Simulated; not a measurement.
# Zn4Li4N4, r2SCAN: a self-consistent calculation at fixed positions

Program: an electronic-structure code (development build), plane waves with its own PAW datasets. The cell is a slab in vacuum. It was generated, and needn't be a real material.

## Input

Lengths are in Å, energies in eV and positions fractional. Keys for the starting density, mixing and convergence are left out.

```yaml
crystal:
  lattice:
    - [7.26591, 0.0, 0.0]
    - [-0.048136, -5.123475, 0.0]
    - [0.0, 0.0, 19.04823323]
  atoms:
    - { symbol: Zn, position: [0.158627, 0.032383, 0.45559075] }
    - { symbol: Zn, position: [0.35684, 0.551841, 0.54671263] }
    - { symbol: Zn, position: [0.633424, 0.501406, 0.45636027] }
    - { symbol: Zn, position: [0.848345, 0.994404, 0.5516372] }
    - { symbol: Li, position: [0.092224, 0.543697, 0.45697001] }
    - { symbol: Li, position: [0.410341, 0.025836, 0.54863427] }
    - { symbol: Li, position: [0.593085, 0.97018, 0.45750461] }
    - { symbol: Li, position: [0.900708, 0.447139, 0.54895468] }
    - { symbol: "N", position: [0.390225, 0.270488, 0.45644922] }
    - { symbol: "N", position: [0.123721, 0.766211, 0.55376439] }
    - { symbol: "N", position: [0.877822, 0.241943, 0.44623561] }
    - { symbol: "N", position: [0.62101, 0.745882, 0.54877763] }
kpoints:
  mp_grid: { grid: [3, 4, 1], shift: [0.5, 0.0, 0.0] }
magnetization:
  spin_polarized: false
scf:
  occupations: { method: fermi_dirac }
  lower_state_search: "off"
hamiltonian:
  pseudopotentials: { kind: paw }
  xc: r2scan
efield:
  axis: 3
  dipole_correction: true
  amplitude: -0.251
basis:
  ecutwfc: 500
```

## Result

- Free energy: -15658.2501 eV per cell, -1304.8542 eV per atom (its zero depends on the PAW datasets)
- Energy extrapolated to zero smearing: -15658.2405 eV per cell
- Valence electrons: 80
- k-points at the start of the run: 7
- Spin: not polarised

Electrons near each atom are the smooth valence density's integral over a sphere (radii in Å: Zn 1.40, Li 1.40, N 1.02). The spheres may overlap, only waves up to 11 Å⁻¹ are summed, and the values aren't ionic charges.

| Atom | Electrons |
|---|---|
| Zn 1 | 11.13 |
| Zn 2 | 11.33 |
| Zn 3 | 11.22 |
| Zn 4 | 11.12 |
| Li 5 | 2.89 |
| Li 6 | 3.01 |
| Li 7 | 3.03 |
| Li 8 | 2.81 |
| N 9 | 4.65 |
| N 10 | 4.59 |
| N 11 | 4.53 |
| N 12 | 4.68 |

Long-wave Fourier components of the smooth valence density, as its integral over the cell times exp(-iG·r), in electrons:

| h k l | d, Å | Re | Im |
|---|---|---|---|
| 0 0 1 | 19.048 | -75.6 | 1.16 |
| 0 0 2 | 9.524 | 63.3 | -1.93 |
| 1 0 0 | 7.266 | -2.22 | -0.34 |
| 1 0 1 | 6.788 | 2.00 | 0.73 |
| 1 0 -1 | 6.788 | 2.59 | 0.12 |
| 0 0 3 | 6.349 | -45.5 | 2.09 |
| 1 0 2 | 5.777 | -1.89 | -1.22 |
| 1 0 -2 | 5.777 | -3.05 | -0.11 |
| 0 1 0 | 5.123 | 0.48 | 1.60 |
| 0 1 1 | 4.948 | -7.19 | -0.78 |
| 0 1 -1 | 4.948 | 6.51 | -2.16 |
| 1 0 3 | 4.781 | 1.83 | 1.70 |
| 1 0 -3 | 4.781 | 3.47 | 0.26 |
| 0 0 4 | 4.762 | 25.3 | -1.58 |

This state isn't known to be the ground state.
